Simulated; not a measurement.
# Cr2O2Br2, r2SCAN with spin-orbit coupling: a self-consistent calculation at fixed positions

Program: an electronic-structure code (development build), plane waves with its own PAW datasets. The cell is strained, with displaced atoms. It was generated, and needn't be a real material.

## Input

Lengths are in Å, energies in eV and positions fractional. Keys for the starting density, mixing and convergence are left out.

```yaml
crystal:
  lattice:
    - [3.874075, 0.08227, -0.03636]
    - [0.068831, 3.227183, 0.044707]
    - [-0.078687, 0.115642, 8.104553]
  atoms:
    - { symbol: Cr, position: [0.261831, 0.263216, 0.106147], spin: 3, spin_axis: [0.99973, 0.02123, -0.00938] }
    - { symbol: Cr, position: [0.751409, 0.728881, 0.890032], spin: 3, spin_axis: [0.99973, 0.02123, -0.00938] }
    - { symbol: O, position: [0.23045, 0.741341, 0.956074] }
    - { symbol: O, position: [0.765466, 0.289143, 0.025106] }
    - { symbol: Br, position: [0.211286, 0.763837, 0.324816] }
    - { symbol: Br, position: [0.754626, 0.254809, 0.676022] }
kpoints:
  mp_grid: { grid: [5, 6, 3], shift: [0.0, 0.0, 0.0] }
magnetization:
  noncollinear: true
  spin_orbit: true
scf:
  occupations: { method: fermi_dirac }
hamiltonian:
  pseudopotentials: { kind: paw_fr }
  xc: r2scan
basis:
  ecutwfc: 500
```

## Result

- Free energy: -13483.9183 eV per cell, -2247.3197 eV per atom (its zero depends on the PAW datasets)
- Energy extrapolated to zero smearing: -13483.9178 eV per cell
- Valence electrons: 54
- k-points at the start of the run: 90
- Spin: spinor wavefunctions
- Total spin moment of the cell: about (6.0, 0.1, -0.1) μB

Electrons near each atom are the smooth valence density's integral over a sphere (radii in Å: Cr 1.40, O 0.95, Br 1.40). The spheres may overlap, only waves up to 11 Å⁻¹ are summed, and the values aren't ionic charges. The spin moments are the program's own, under a smooth weight round each atom that overlaps its neighbours', so an atom can show some of a neighbour's spin and they needn't add up to the total.

| Atom | Electrons | Spin moment (x, y, z), μB |
|---|---|---|
| Cr 1 | 13.71 | 2.67, 0.06, -0.03 |
| Cr 2 | 14.23 | 2.58, 0.06, -0.02 |
| O 3 | 5.79 | 0.46, 0.01, 0.00 |
| O 4 | 5.84 | 0.54, 0.01, -0.01 |
| Br 5 | 6.24 | 0.05, 0.00, 0.00 |
| Br 6 | 6.28 | 0.06, 0.00, 0.00 |

Long-wave Fourier components of the smooth valence density, as its integral over the cell times exp(-iG·r), in electrons:

| h k l | d, Å | Re | Im |
|---|---|---|---|
| 0 0 1 | 8.101 | 25.9 | 0.95 |
| 0 0 2 | 4.051 | 8.62 | 1.24 |
| 1 0 0 | 3.871 | 1.54 | 0.17 |
| 1 0 -1 | 3.520 | 17.2 | 0.06 |
| 1 0 1 | 3.466 | -16.8 | -0.10 |
| 0 1 0 | 3.224 | -3.33 | 0.07 |
| 0 1 1 | 3.026 | -11.3 | -0.67 |
| 0 1 -1 | 2.966 | 5.39 | 0.34 |
| 1 0 -2 | 2.827 | 10.2 | -1.32 |
| 1 0 2 | 2.771 | -9.64 | 1.21 |
| 0 0 3 | 2.700 | 3.32 | 0.86 |
| 0 1 2 | 2.559 | -24.3 | -0.70 |
| 1 1 0 | 2.531 | -4.79 | -0.20 |
| 0 1 -2 | 2.488 | 20.5 | -0.63 |

This state isn't known to be the ground state.
